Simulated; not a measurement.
# C6Sc2Al6, r2SCAN: a self-consistent calculation at fixed positions

Program: an electronic-structure code (development build), plane waves with its own PAW datasets. The cell is strained, with displaced atoms. It was generated, and needn't be a real material.

## Input

Lengths are in Å, energies in eV and positions fractional. Keys for the starting density, mixing and convergence are left out.

```yaml
crystal:
  lattice:
    - [3.387164, -0.020519, 0.030871]
    - [-1.711352, 2.903577, -0.041479]
    - [0.154363, -0.150371, 16.420133]
  atoms:
    - { symbol: C, position: [0.381411, 0.711182, 0.249447] }
    - { symbol: C, position: [0.657315, 0.382774, 0.753067] }
    - { symbol: C, position: [0.414942, 0.69812, 0.586455] }
    - { symbol: C, position: [0.699486, 0.33846, 0.085551] }
    - { symbol: C, position: [0.311284, 0.672159, 0.915118] }
    - { symbol: C, position: [0.649308, 0.334763, 0.421427] }
    - { symbol: Sc, position: [0.919966, 0.974013, 0.996448] }
    - { symbol: Sc, position: [0.006423, 0.995194, 0.497077] }
    - { symbol: Al, position: [0.355424, 0.684307, 0.12749] }
    - { symbol: Al, position: [0.705763, 0.337663, 0.645203] }
    - { symbol: Al, position: [0.368563, 0.690964, 0.364077] }
    - { symbol: Al, position: [0.685704, 0.359285, 0.868249] }
    - { symbol: Al, position: [0.299543, 0.705755, 0.739068] }
    - { symbol: Al, position: [0.671351, 0.340526, 0.249396] }
kpoints:
  mp_grid: { grid: [6, 6, 2], shift: [0.0, 0.0, 0.0] }
magnetization:
  spin_polarized: false
scf:
  occupations: { method: fermi_dirac }
  lower_state_search: "off"
hamiltonian:
  pseudopotentials: { kind: paw }
  xc: r2scan
basis:
  ecutwfc: 500
```

## Result

- Free energy: -9037.9289 eV per cell, -645.5663 eV per atom (its zero depends on the PAW datasets)
- Energy extrapolated to zero smearing: -9037.9249 eV per cell
- Valence electrons: 64
- k-points at the start of the run: 40
- Spin: not polarised

Electrons near each atom are the smooth valence density's integral over a sphere (radii in Å: C 1.06, Sc 1.40, Al 1.40). The spheres may overlap, only waves up to 11 Å⁻¹ are summed, and the values aren't ionic charges.

| Atom | Electrons |
|---|---|
| C 1 | 4.28 |
| C 2 | 4.36 |
| C 3 | 3.80 |
| C 4 | 3.93 |
| C 5 | 3.92 |
| C 6 | 3.88 |
| Sc 7 | 9.88 |
| Sc 8 | 9.81 |
| Al 9 | 2.91 |
| Al 10 | 3.17 |
| Al 11 | 2.88 |
| Al 12 | 2.96 |
| Al 13 | 3.12 |
| Al 14 | 3.04 |

Long-wave Fourier components of the smooth valence density, as its integral over the cell times exp(-iG·r), in electrons:

| h k l | d, Å | Re | Im |
|---|---|---|---|
| 0 0 1 | 16.416 | 0.13 | 0.35 |
| 0 0 2 | 8.208 | 14.0 | 0.40 |
| 0 0 3 | 5.472 | 0.18 | -0.20 |
| 0 0 4 | 4.104 | 13.4 | 1.92 |
| 0 0 5 | 3.283 | -0.67 | -0.60 |
| 1 -1 0 | 2.938 | 4.11 | 1.40 |
| 1 0 0 | 2.908 | 1.83 | 4.12 |
| 1 -1 1 | 2.905 | -0.78 | 3.13 |
| 0 1 0 | 2.893 | 4.10 | 2.37 |
| 1 -1 -1 | 2.880 | -2.68 | 1.56 |
| 1 0 1 | 2.866 | 0.50 | 2.91 |
| 1 0 -1 | 2.860 | 1.13 | 2.35 |
| 0 1 -1 | 2.858 | -0.66 | 1.76 |
| 0 1 1 | 2.840 | -0.37 | -0.31 |

This state isn't known to be the ground state.
